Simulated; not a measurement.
# YGe2Rh2, a composed functional: a self-consistent calculation at fixed positions

Program: an electronic-structure code (development build), plane waves with its own PAW datasets. The cell is strained, with displaced atoms. It was generated, and needn't be a real material.

## Input

Lengths are in Å, energies in eV and positions fractional. Keys for the starting density, mixing and convergence are left out.

```yaml
crystal:
  lattice:
    - [0.028226, 4.270405, 0.027292]
    - [4.105059, 0.028226, -0.000908]
    - [2.067773, 2.115368, -5.275545]
  atoms:
    - { symbol: "Y", position: [0.952406, 0.044601, 0.965964] }
    - { symbol: Ge, position: [0.389089, 0.340968, 0.241898] }
    - { symbol: Ge, position: [0.622662, 0.650836, 0.778577] }
    - { symbol: Rh, position: [0.692205, 0.291445, 0.47057] }
    - { symbol: Rh, position: [0.290942, 0.712515, 0.533642] }
kpoints:
  mp_grid: { grid: [5, 5, 4], shift: [0.0, 0.5, 0.5] }
magnetization:
  spin_polarized: false
scf:
  occupations: { method: fermi_dirac }
  lower_state_search: "off"
hamiltonian:
  pseudopotentials: { kind: paw }
  xc:
    exchange: { pbe: { weight: 1.0, kappa: 1.175, mu: 0.279 } }
    correlation: pbesol
basis:
  ecutwfc: 420
```

## Result

- Free energy: -25490.1367 eV per cell, -5098.0273 eV per atom (its zero depends on the PAW datasets)
- Energy extrapolated to zero smearing: -25490.0789 eV per cell
- Valence electrons: 73
- k-points at the start of the run: 50
- Spin: not polarised

Electrons near each atom are the smooth valence density's integral over a sphere (radii in Å: Y 1.40, Ge 1.40, Rh 1.40). The spheres may overlap, only waves up to 11 Å⁻¹ are summed, and the values aren't ionic charges.

| Atom | Electrons |
|---|---|
| Y 1 | 8.82 |
| Ge 2 | 13.50 |
| Ge 3 | 13.34 |
| Rh 4 | 16.55 |
| Rh 5 | 16.49 |

Long-wave Fourier components of the smooth valence density, as its integral over the cell times exp(-iG·r), in electrons:

| h k l | d, Å | Re | Im |
|---|---|---|---|
| 0 0 1 | 5.288 | -17.6 | 1.97 |
| 1 0 0 | 3.977 | -17.9 | 2.26 |
| 1 0 1 | 3.942 | 2.01 | 5.57 |
| 0 1 1 | 3.827 | -11.5 | 0.26 |
| 0 1 0 | 3.826 | -12.2 | -2.08 |
| 1 1 1 | 2.979 | 2.99 | -0.81 |
| 1 -1 0 | 2.939 | 4.90 | 0.43 |
| 1 0 -1 | 2.736 | 17.4 | 0.86 |
| 1 0 2 | 2.702 | 0.84 | 1.03 |
| 0 1 2 | 2.675 | 13.8 | -0.12 |
| 0 1 -1 | 2.674 | 26.0 | -0.91 |
| 0 0 2 | 2.644 | 4.20 | 3.68 |
| 1 1 0 | 2.605 | 20.7 | 0.90 |
| 1 1 2 | 2.586 | 26.9 | 1.24 |

This state isn't known to be the ground state.
